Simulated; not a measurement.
# Nb2Cu4B8Na2, a composed functional: a self-consistent calculation at fixed positions

Program: an electronic-structure code (development build), plane waves with its own PAW datasets. The cell is a known structure type with other elements put in, at an estimated volume. It was generated, and needn't be a real material.

## Input

Lengths are in Å, energies in eV and positions fractional. Keys for the starting density, mixing and convergence are left out.

```yaml
crystal:
  lattice:
    - [-6.33273, 0.0, 0.0]
    - [0.0, 0.0, 4.710239]
    - [0.0, 7.826034, 2.355119]
  atoms:
    - { symbol: Nb, position: [0.75, 0.8633, 0.7764] }
    - { symbol: Nb, position: [0.25, 0.6397, 0.2236] }
    - { symbol: Cu, position: [0.75, 0.3573, 0.7892] }
    - { symbol: Cu, position: [0.25, 0.1465, 0.2108] }
    - { symbol: Cu, position: [0.5, 0.7279, 0.0] }
    - { symbol: Cu, position: [0.0, 0.7279, 0.0] }
    - { symbol: B, position: [0.75, 0.9932, 0.9862] }
    - { symbol: B, position: [0.25, 0.9794, 0.0138] }
    - { symbol: B, position: [0.5004, 0.6166, 0.7844] }
    - { symbol: B, position: [0.4996, 0.401, 0.2156] }
    - { symbol: B, position: [0.9996, 0.6166, 0.7844] }
    - { symbol: B, position: [0.0004, 0.401, 0.2156] }
    - { symbol: B, position: [0.75, 0.2141, 0.5818] }
    - { symbol: B, position: [0.25, 0.7959, 0.4182] }
    - { symbol: Na, position: [0.75, 0.8268, 0.3622] }
    - { symbol: Na, position: [0.25, 0.189, 0.6378] }
kpoints:
  mp_grid: { grid: [3, 4, 3], shift: [0.5, 0.5, 0.5] }
magnetization:
  spin_polarized: false
scf:
  occupations: { method: fermi_dirac }
  lower_state_search: "off"
hamiltonian:
  pseudopotentials: { kind: paw }
  xc: { exchange: r2scan, correlation: pbe }
basis:
  ecutwfc: 500
```

## Result

- Free energy: -39851.6000 eV per cell, -2490.7250 eV per atom (its zero depends on the PAW datasets)
- Energy extrapolated to zero smearing: -39851.5019 eV per cell
- Valence electrons: 144
- k-points at the start of the run: 12
- Spin: not polarised

Electrons near each atom are the smooth valence density's integral over a sphere (radii in Å: Nb 1.40, Cu 1.40, B 1.15, Na 1.40). The spheres may overlap, only waves up to 11 Å⁻¹ are summed, and the values aren't ionic charges.

| Atom | Electrons |
|---|---|
| Nb 1 | 12.84 |
| Nb 2 | 12.84 |
| Cu 3 | 19.64 |
| Cu 4 | 19.64 |
| Cu 5 | 19.63 |
| Cu 6 | 19.63 |
| B 7 | 2.98 |
| B 8 | 2.98 |
| B 9 | 2.84 |
| B 10 | 2.84 |
| B 11 | 2.84 |
| B 12 | 2.84 |
| B 13 | 2.68 |
| B 14 | 2.68 |
| Na 15 | 8.21 |
| Na 16 | 8.21 |

Long-wave Fourier components of the smooth valence density, as its integral over the cell times exp(-iG·r), in electrons:

| h k l | d, Å | Re | Im |
|---|---|---|---|
| 0 0 1 | 7.826 | 41.0 | 0.00 |
| 1 0 1 | 4.923 | -43.7 | 0.00 |
| 1 0 -1 | 4.923 | 43.7 | 0.00 |
| 0 1 0 | 4.510 | 0.33 | 21.9 |
| 0 1 1 | 4.510 | 0.33 | 21.9 |
| 0 0 2 | 3.913 | -16.4 | 0.00 |
| 1 1 0 | 3.674 | -9.67 | -7.86 |
| 1 1 1 | 3.674 | 9.67 | 7.86 |
| 1 -1 0 | 3.674 | 9.67 | -7.86 |
| 1 -1 -1 | 3.674 | -9.67 | 7.86 |
| 0 1 2 | 3.496 | -13.8 | 35.7 |
| 0 1 -1 | 3.496 | -13.8 | 35.7 |
| 1 0 2 | 3.329 | -31.1 | 0.00 |
| 1 0 -2 | 3.329 | 31.1 | 0.00 |

This state isn't known to be the ground state.
